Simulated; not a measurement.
# Ti2As2, r2SCAN +U: a self-consistent calculation at fixed positions

Program: an electronic-structure code (development build), plane waves with its own PAW datasets. The cell is a known structure type with other elements put in, at an estimated volume. It was generated, and needn't be a real material.

## Input

Lengths are in Å, energies in eV and positions fractional. Keys for the starting density, mixing and convergence are left out.

```yaml
crystal:
  lattice:
    - [5.28038275, 2.64019137, 2.64019137]
    - [2.64019137, 5.28038275, 2.64019137]
    - [2.64019137, 2.64019137, 5.28038275]
  atoms:
    - { symbol: Ti, position: [0.0, 0.0, 0.0], spin: 1.0 }
    - { symbol: Ti, position: [0.5, 0.5, 0.5], spin: 1.0 }
    - { symbol: As, position: [0.25, 0.25, 0.25] }
    - { symbol: As, position: [0.75, 0.75, 0.75] }
kpoints:
  mp_grid: { grid: [6, 6, 6], shift: [0.0, 0.0, 0.0] }
magnetization:
  spin_polarized: true
scf:
  occupations: { method: fermi_dirac }
  lower_state_search: full
hamiltonian:
  pseudopotentials: { kind: paw }
  xc: r2scan
  hubbard:
    projectors: all-electron-ortho-atomic
    sites: [{ species: Ti, l: d, u_eff: 6.52 }]
basis:
  ecutwfc: 500
```

## Result

- Free energy: -14732.8902 eV per cell, -3683.2225 eV per atom (its zero depends on the PAW datasets)
- Energy extrapolated to zero smearing: -14732.8836 eV per cell
- Valence electrons: 54
- k-points at the start of the run: 112 (the crystal's symmetry wasn't imposed)
- Spin: collinear
- Total spin moment of the cell: about 0.0 μB

Electrons near each atom are the smooth valence density's integral over a sphere (radii in Å: Ti 1.40, As 1.40). The spheres may overlap, only waves up to 11 Å⁻¹ are summed, and the values aren't ionic charges. The spin moments are the program's own, from other spheres that don't overlap.

| Atom | Electrons | Spin moment, μB |
|---|---|---|
| Ti 1 | 10.72 | -1.28 |
| Ti 2 | 10.72 | 1.28 |
| As 3 | 14.54 | 0.00 |
| As 4 | 14.54 | 0.00 |

Long-wave Fourier components of the smooth valence density, as the integral over the cell of the density times exp(-iG·r), in electrons:

| h k l | d, Å | Re | Im |
|---|---|---|---|
| 0 1 0 | 3.184 | -0.06 | 0.00 |
| 0 0 1 | 3.184 | 0.06 | 0.00 |
| 0 1 1 | 3.049 | -5.97 | 0.00 |
| 1 0 1 | 3.049 | -5.96 | 0.00 |
| 1 1 0 | 3.049 | -5.97 | 0.00 |
| 2 2 2 | 3.049 | -5.94 | 0.00 |
| 1 2 1 | 2.640 | 31.6 | 0.00 |
| 1 1 2 | 2.640 | 31.6 | 0.00 |
| 2 1 1 | 2.640 | 31.3 | 0.00 |
| 2 2 1 | 2.423 | -0.02 | 0.00 |
| 2 1 2 | 2.423 | 0.03 | 0.00 |
| 2 3 2 | 2.032 | -0.20 | 0.00 |
| 2 2 3 | 2.032 | 0.20 | 0.00 |
| 1 -1 0 | 1.867 | 22.0 | 0.00 |

This state isn't known to be the ground state.
